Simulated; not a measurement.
# LiBO4Cr, r2SCAN: a self-consistent calculation at fixed positions

Program: an electronic-structure code (development build), plane waves with its own PAW datasets. The cell is a known structure type with other elements put in, at an estimated volume. It was generated, and needn't be a real material.

## Input

Lengths are in Å, energies in eV and positions fractional. Keys for the starting density, mixing and convergence are left out.

```yaml
crystal:
  lattice:
    - [0.0, 4.35379914, 0.0]
    - [4.35379914, 0.0, 0.0]
    - [2.17689957, 2.17689957, -3.3695421]
  atoms:
    - { symbol: Li, position: [0.5, 0.5, 0.0] }
    - { symbol: B, position: [0.75, 0.25, 0.5] }
    - { symbol: O, position: [0.283, 0.3984, 0.743] }
    - { symbol: O, position: [0.6016, 0.026, 0.257] }
    - { symbol: O, position: [0.974, 0.8586, 0.743] }
    - { symbol: O, position: [0.1414, 0.717, 0.257] }
    - { symbol: Cr, position: [0.0, 0.0, 0.0] }
kpoints:
  mp_grid: { grid: [5, 5, 5], shift: [0.0, 0.0, 0.5] }
magnetization:
  spin_polarized: true
scf:
  occupations: { method: fermi_dirac }
hamiltonian:
  pseudopotentials: { kind: paw }
  xc: r2scan
basis:
  ecutwfc: 500
```

## Result

- Free energy: -6013.3368 eV per cell, -859.0481 eV per atom (its zero depends on the PAW datasets)
- Energy extrapolated to zero smearing: -6013.3280 eV per cell
- Valence electrons: 44
- k-points at the start of the run: 63 (the crystal's symmetry wasn't imposed)
- Spin: collinear, with every site's spin moment under 0.01 μB

Electrons near each atom are the smooth valence density's integral over a sphere (radii in Å: Li 1.40, B 1.15, O 0.95, Cr 1.40). The spheres may overlap, only waves up to 11 Å⁻¹ are summed, and the values aren't ionic charges.

| Atom | Electrons |
|---|---|
| Li 1 | 3.40 |
| B 2 | 2.17 |
| O 3 | 5.77 |
| O 4 | 5.77 |
| O 5 | 5.77 |
| O 6 | 5.77 |
| Cr 7 | 17.67 |

Long-wave Fourier components of the smooth valence density, as its integral over the cell times exp(-iG·r), in electrons:

| h k l | d, Å | Re | Im |
|---|---|---|---|
| 0 1 0 | 3.657 | 11.2 | 3.37 |
| 0 1 1 | 3.657 | 11.2 | -3.37 |
| 1 0 0 | 3.657 | 11.2 | -3.38 |
| 1 0 1 | 3.657 | 11.2 | 3.37 |
| 0 0 1 | 3.369 | 9.68 | 0.00 |
| 1 1 1 | 3.079 | 8.72 | 0.00 |
| 1 -1 0 | 3.079 | 8.72 | 0.00 |
| 1 1 0 | 2.273 | 9.73 | 11.6 |
| 1 1 2 | 2.273 | 9.73 | -11.6 |
| 1 -1 1 | 2.273 | 9.73 | 11.6 |
| 1 -1 -1 | 2.273 | 9.73 | -11.6 |
| 0 2 1 | 2.177 | 0.28 | 0.00 |
| 2 0 1 | 2.177 | 0.28 | 0.00 |
| 0 1 2 | 1.996 | 3.08 | -3.14 |

This state isn't known to be the ground state.
